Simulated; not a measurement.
# Be2Si2, r2SCAN: a self-consistent calculation at fixed positions

Program: an electronic-structure code (development build), plane waves with its own PAW datasets. The cell is a known structure type with other elements put in, at an estimated volume. It was generated, and needn't be a real material.

## Input

Lengths are in Å, energies in eV and positions fractional. Keys for the starting density, mixing and convergence are left out.

```yaml
crystal:
  lattice:
    - [3.434221, 0.0, 0.0]
    - [1.717111, -4.281222, 0.0]
    - [0.0, 0.0, -6.289519]
  atoms:
    - { symbol: Be, position: [0.1413, 0.7174, 0.75] }
    - { symbol: Be, position: [0.8587, 0.2826, 0.25] }
    - { symbol: Si, position: [0.422, 0.156, 0.75] }
    - { symbol: Si, position: [0.578, 0.844, 0.25] }
kpoints:
  mp_grid: { grid: [6, 4, 3], shift: [0.5, 0.0, 0.0] }
magnetization:
  spin_polarized: false
scf:
  occupations: { method: fermi_dirac }
  lower_state_search: "off"
hamiltonian:
  pseudopotentials: { kind: paw }
  xc: r2scan
basis:
  ecutwfc: 500
```

## Result

- Free energy: -1460.0559 eV per cell, -365.0140 eV per atom (its zero depends on the PAW datasets)
- Energy extrapolated to zero smearing: -1460.0337 eV per cell
- Valence electrons: 12
- k-points at the start of the run: 24
- Spin: not polarised

Electrons near each atom are the smooth valence density's integral over a sphere (radii in Å: Be 1.31, Si 1.40). The spheres may overlap, only waves up to 11 Å⁻¹ are summed, and the values aren't ionic charges.

| Atom | Electrons |
|---|---|
| Be 1 | 1.34 |
| Be 2 | 1.34 |
| Si 3 | 2.86 |
| Si 4 | 2.86 |

Long-wave Fourier components of the smooth valence density, as its integral over the cell times exp(-iG·r), in electrons:

| h k l | d, Å | Re | Im |
|---|---|---|---|
| 0 1 0 | 4.281 | 2.00 | 0.00 |
| 0 1 1 | 3.539 | 1.16 | 0.00 |
| 0 1 -1 | 3.539 | -1.16 | 0.00 |
| 1 0 0 | 3.187 | -1.42 | 0.00 |
| 1 1 0 | 3.187 | -1.42 | 0.00 |
| 0 0 2 | 3.145 | -3.53 | 0.00 |
| 1 1 1 | 2.843 | -1.36 | 0.00 |
| 1 1 -1 | 2.843 | 1.36 | 0.00 |
| 1 0 1 | 2.843 | 1.36 | 0.00 |
| 1 0 -1 | 2.843 | -1.36 | 0.00 |
| 0 1 2 | 2.534 | -0.46 | 0.00 |
| 0 1 -2 | 2.534 | -0.46 | 0.00 |
| 1 0 2 | 2.239 | 0.27 | 0.00 |
| 1 0 -2 | 2.239 | 0.27 | 0.00 |

This state isn't known to be the ground state.
